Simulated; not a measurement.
# CdNb3, PBE: a self-consistent calculation at fixed positions

Program: an electronic-structure code (development build), plane waves with its own PAW datasets. The cell is a known structure type with other elements put in, then strained and with its atoms displaced. It was generated, and needn't be a real material.

## Input

Lengths are in Å, energies in eV and positions fractional. Keys for the starting density, mixing and convergence are left out.

```yaml
crystal:
  lattice:
    - [4.170413, -0.084438, -0.039803]
    - [-0.084438, 4.058293, 0.013914]
    - [-0.039803, 0.013914, 4.117179]
  atoms:
    - { symbol: Cd, position: [0.983659, 0.980045, 0.031554] }
    - { symbol: Nb, position: [0.026624, 0.490428, 0.490924] }
    - { symbol: Nb, position: [0.528457, 0.036236, 0.531701] }
    - { symbol: Nb, position: [0.502841, 0.488452, 0.99254] }
kpoints:
  mp_grid: { grid: [4, 5, 5], shift: [0.5, 0.0, 0.0] }
magnetization:
  spin_polarized: false
scf:
  occupations: { method: fermi_dirac }
  lower_state_search: "off"
hamiltonian:
  pseudopotentials: { kind: paw }
  xc: pbe
basis:
  ecutwfc: 420
```

## Result

- Free energy: -21909.9112 eV per cell, -5477.4778 eV per atom (its zero depends on the PAW datasets)
- Energy extrapolated to zero smearing: -21909.8359 eV per cell
- Valence electrons: 59
- k-points at the start of the run: 50
- Spin: not polarised

Electrons near each atom are the smooth valence density's integral over a sphere (radii in Å: Cd 1.40, Nb 1.40). The spheres may overlap, only waves up to 11 Å⁻¹ are summed, and the values aren't ionic charges.

| Atom | Electrons |
|---|---|
| Cd 1 | 19.24 |
| Nb 2 | 11.51 |
| Nb 3 | 11.56 |
| Nb 4 | 11.54 |

Long-wave Fourier components of the smooth valence density, as its integral over the cell times exp(-iG·r), in electrons:

| h k l | d, Å | Re | Im |
|---|---|---|---|
| 1 0 0 | 4.167 | 6.84 | 1.92 |
| 0 0 1 | 4.117 | 6.79 | -1.43 |
| 0 1 0 | 4.056 | 6.59 | -1.27 |
| 1 -1 0 | 2.968 | 6.81 | 0.25 |
| 1 0 -1 | 2.957 | 6.24 | 6.03 |
| 1 0 1 | 2.901 | 6.16 | -3.16 |
| 0 1 1 | 2.898 | 7.18 | 1.76 |
| 0 1 -1 | 2.880 | 5.92 | 4.24 |
| 1 1 0 | 2.849 | 6.82 | 6.53 |
| 1 -1 -1 | 2.428 | 26.2 | 1.09 |
| 1 -1 1 | 2.387 | 25.8 | -4.27 |
| 1 1 -1 | 2.352 | 24.5 | 2.77 |
| 1 1 1 | 2.333 | 24.4 | -2.17 |
| 2 0 0 | 2.084 | 21.0 | -0.87 |

This state isn't known to be the ground state.
